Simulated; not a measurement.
# C12Al4, r2SCAN: a self-consistent calculation at fixed positions

Program: an electronic-structure code (development build), plane waves with its own PAW datasets. The cell is a known structure type with other elements put in, at an estimated volume. It was generated, and needn't be a real material.

## Input

Lengths are in Å, energies in eV and positions fractional. Keys for the starting density, mixing and convergence are left out.

```yaml
crystal:
  lattice:
    - [5.973458, 0.0, 0.0]
    - [0.0, 3.779889, 0.0]
    - [-2.296832, 0.0, 7.047983]
  atoms:
    - { symbol: C, position: [0.32736, 0.74946, 0.95383] }
    - { symbol: C, position: [0.67264, 0.24946, 0.54617] }
    - { symbol: C, position: [0.67264, 0.25054, 0.04617] }
    - { symbol: C, position: [0.32736, 0.75054, 0.45383] }
    - { symbol: C, position: [0.00076, 0.23115, 0.88335] }
    - { symbol: C, position: [0.99924, 0.73115, 0.61665] }
    - { symbol: C, position: [0.99924, 0.76885, 0.11665] }
    - { symbol: C, position: [0.00076, 0.26885, 0.38335] }
    - { symbol: Al, position: [0.1947, 0.9981, 0.0485] }
    - { symbol: Al, position: [0.8053, 0.4981, 0.4515] }
    - { symbol: Al, position: [0.8053, 0.0019, 0.9515] }
    - { symbol: Al, position: [0.1947, 0.5019, 0.5485] }
    - { symbol: C, position: [0.32952, 0.24475, 0.2094] }
    - { symbol: C, position: [0.67048, 0.74475, 0.2906] }
    - { symbol: C, position: [0.67048, 0.75525, 0.7906] }
    - { symbol: C, position: [0.32952, 0.25525, 0.7094] }
kpoints:
  mp_grid: { grid: [3, 5, 3], shift: [0.0, 0.5, 0.0] }
magnetization:
  spin_polarized: false
scf:
  occupations: { method: fermi_dirac }
  lower_state_search: "off"
hamiltonian:
  pseudopotentials: { kind: paw }
  xc: r2scan
basis:
  ecutwfc: 500
```

## Result

- Free energy: -5093.4186 eV per cell, -318.3387 eV per atom (its zero depends on the PAW datasets)
- Energy extrapolated to zero smearing: -5093.2766 eV per cell
- Valence electrons: 60
- k-points at the start of the run: 15
- Spin: not polarised

Electrons near each atom are the smooth valence density's integral over a sphere (radii in Å: C 1.06, Al 1.40). The spheres may overlap, only waves up to 11 Å⁻¹ are summed, and the values aren't ionic charges.

| Atom | Electrons |
|---|---|
| C 1 | 3.42 |
| C 2 | 3.42 |
| C 3 | 3.42 |
| C 4 | 3.42 |
| C 5 | 3.78 |
| C 6 | 3.78 |
| C 7 | 3.78 |
| C 8 | 3.78 |
| Al 9 | 6.07 |
| Al 10 | 6.07 |
| Al 11 | 6.07 |
| Al 12 | 6.07 |
| C 13 | 3.42 |
| C 14 | 3.42 |
| C 15 | 3.42 |
| C 16 | 3.42 |

Long-wave Fourier components of the smooth valence density, as its integral over the cell times exp(-iG·r), in electrons:

| h k l | d, Å | Re | Im |
|---|---|---|---|
| 1 0 0 | 5.679 | 3.60 | 0.00 |
| 0 0 2 | 3.524 | 4.16 | 0.00 |
| 1 0 -2 | 3.523 | 4.18 | 0.00 |
| 0 1 1 | 3.331 | 4.46 | 0.00 |
| 0 1 -1 | 3.331 | 4.46 | 0.00 |
| 1 1 0 | 3.147 | 0.06 | 0.00 |
| 1 -1 0 | 3.147 | -0.06 | 0.00 |
| 1 1 -1 | 3.077 | 2.90 | 0.00 |
| 1 -1 -1 | 3.077 | 2.90 | 0.00 |
| 2 0 0 | 2.840 | -2.28 | 0.00 |
| 1 1 1 | 2.706 | 0.63 | 0.00 |
| 1 -1 1 | 2.706 | 0.63 | 0.00 |
| 1 0 2 | 2.649 | 1.23 | 0.00 |
| 2 0 -2 | 2.648 | 0.79 | 0.00 |

This state isn't known to be the ground state.
